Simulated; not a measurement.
# Se2YRb, r2SCAN: a self-consistent calculation at fixed positions

Program: an electronic-structure code (development build), plane waves with its own PAW datasets. The cell is a known structure type with other elements put in, then strained and with its atoms displaced. It was generated, and needn't be a real material.

## Input

Lengths are in Å, energies in eV and positions fractional. Keys for the starting density, mixing and convergence are left out.

```yaml
crystal:
  lattice:
    - [2.191103, 3.794463, -0.014531]
    - [-2.211071, 3.805991, -0.012501]
    - [0.002951, -2.561969, 8.064374]
  atoms:
    - { symbol: Se, position: [0.202188, 0.14729, 0.656352] }
    - { symbol: Se, position: [0.769595, 0.692723, 0.28581] }
    - { symbol: "Y", position: [0.473288, 0.503784, 0.521545] }
    - { symbol: Rb, position: [0.043881, 0.909689, 0.003102] }
kpoints:
  mp_grid: { grid: [5, 5, 3], shift: [0.5, 0.5, 0.0] }
magnetization:
  spin_polarized: false
scf:
  occupations: { method: gaussian, width: 0.0324 }
  lower_state_search: "off"
hamiltonian:
  pseudopotentials: { kind: paw }
  xc: r2scan
basis:
  ecutwfc: 500
```

## Result

- Free energy: -18101.2179 eV per cell, -4525.3045 eV per atom (its zero depends on the PAW datasets)
- Energy extrapolated to zero smearing: -18101.2179 eV per cell
- Valence electrons: 52
- k-points at the start of the run: 38
- Spin: not polarised

Electrons near each atom are the smooth valence density's integral over a sphere (radii in Å: Se 1.40, Y 1.40, Rb 1.40). The spheres may overlap, only waves up to 11 Å⁻¹ are summed, and the values aren't ionic charges.

| Atom | Electrons |
|---|---|
| Se 1 | 15.25 |
| Se 2 | 15.03 |
| Y 3 | 8.76 |
| Rb 4 | 7.46 |

Long-wave Fourier components of the smooth valence density, as its integral over the cell times exp(-iG·r), in electrons:

| h k l | d, Å | Re | Im |
|---|---|---|---|
| 0 0 1 | 8.055 | -13.5 | -1.18 |
| 0 0 2 | 4.028 | -4.45 | -8.31 |
| 0 1 0 | 3.770 | 1.21 | 4.74 |
| 1 1 -1 | 3.758 | 0.07 | 0.40 |
| 1 0 0 | 3.752 | 4.02 | -2.08 |
| 0 1 -1 | 3.643 | -12.0 | -3.99 |
| 1 0 -1 | 3.630 | -13.0 | 2.80 |
| 1 1 0 | 3.618 | -7.98 | -10.4 |
| 1 1 -2 | 3.227 | 29.6 | 8.38 |
| 0 1 1 | 3.224 | 24.5 | 13.9 |
| 1 0 1 | 3.211 | 27.9 | 3.89 |
| 0 1 -2 | 3.000 | 11.8 | 3.05 |
| 1 0 -2 | 2.994 | 11.3 | -6.56 |
| 1 1 1 | 2.977 | 9.57 | 11.6 |

This state isn't known to be the ground state.
